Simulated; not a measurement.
# ReO6Sr2Zn, PBE: a self-consistent calculation at fixed positions

Program: an electronic-structure code (development build), plane waves with its own PAW datasets. The cell is disordered. It was generated, and needn't be a real material.

## Input

Lengths are in Å, energies in eV and positions fractional. Keys for the starting density, mixing and convergence are left out.

```yaml
crystal:
  lattice:
    - [5.201301, 0.854224, -0.417159]
    - [-0.329865, 5.626042, 1.087043]
    - [-0.251913, 0.398142, 4.689197]
  atoms:
    - { symbol: Re, position: [0.369974, 0.508451, 0.278966] }
    - { symbol: O, position: [0.557166, 0.363911, 0.757786] }
    - { symbol: O, position: [0.506675, 0.807038, 0.935496] }
    - { symbol: O, position: [0.361045, 0.101272, 0.555382] }
    - { symbol: O, position: [0.709622, 0.566181, 0.909624] }
    - { symbol: O, position: [0.581177, 0.716347, 0.548104] }
    - { symbol: O, position: [0.324453, 0.246856, 0.961354] }
    - { symbol: Sr, position: [0.896064, 0.288891, 0.419686] }
    - { symbol: Sr, position: [0.088992, 0.724631, 0.677859] }
    - { symbol: Zn, position: [0.82548, 0.955883, 0.068649] }
kpoints:
  mp_grid: { grid: [4, 4, 4], shift: [0.5, 0.0, 0.0] }
magnetization:
  spin_polarized: false
scf:
  occupations: { method: fermi_dirac }
  lower_state_search: "off"
hamiltonian:
  pseudopotentials: { kind: paw }
  xc: pbe
basis:
  ecutwfc: 420
```

## Result

- Free energy: -24661.4334 eV per cell, -2466.1433 eV per atom (its zero depends on the PAW datasets)
- Energy extrapolated to zero smearing: -24661.3190 eV per cell
- Valence electrons: 83
- k-points at the start of the run: 32
- Spin: not polarised

Electrons near each atom are the smooth valence density's integral over a sphere (radii in Å: Re 1.40, O 0.95, Sr 1.40, Zn 1.40). The spheres may overlap, only waves up to 11 Å⁻¹ are summed, and the values aren't ionic charges.

| Atom | Electrons |
|---|---|
| Re 1 | 13.42 |
| O 2 | 5.47 |
| O 3 | 5.50 |
| O 4 | 5.43 |
| O 5 | 5.51 |
| O 6 | 5.48 |
| O 7 | 5.37 |
| Sr 8 | 8.24 |
| Sr 9 | 8.25 |
| Zn 10 | 11.19 |

Long-wave Fourier components of the smooth valence density, as its integral over the cell times exp(-iG·r), in electrons:

| h k l | d, Å | Re | Im |
|---|---|---|---|
| 0 1 0 | 5.476 | -8.20 | 3.49 |
| 1 0 0 | 5.210 | -13.8 | 1.79 |
| 0 0 1 | 4.482 | 2.72 | 1.99 |
| 0 1 1 | 4.093 | 1.81 | 6.42 |
| 1 1 0 | 4.034 | 4.82 | 5.70 |
| 1 0 -1 | 3.676 | 0.12 | 11.3 |
| 1 -1 0 | 3.559 | 14.4 | 6.04 |
| 1 -1 -1 | 3.285 | -7.98 | 8.22 |
| 1 0 1 | 3.174 | -2.75 | 4.66 |
| 1 1 1 | 3.156 | 3.66 | 2.03 |
| 0 1 -1 | 3.064 | 9.40 | 1.91 |
| 1 1 -1 | 2.863 | -8.23 | 13.2 |
| 0 2 0 | 2.738 | -0.81 | 1.91 |
| 0 2 1 | 2.709 | 9.16 | -5.79 |

This state isn't known to be the ground state.
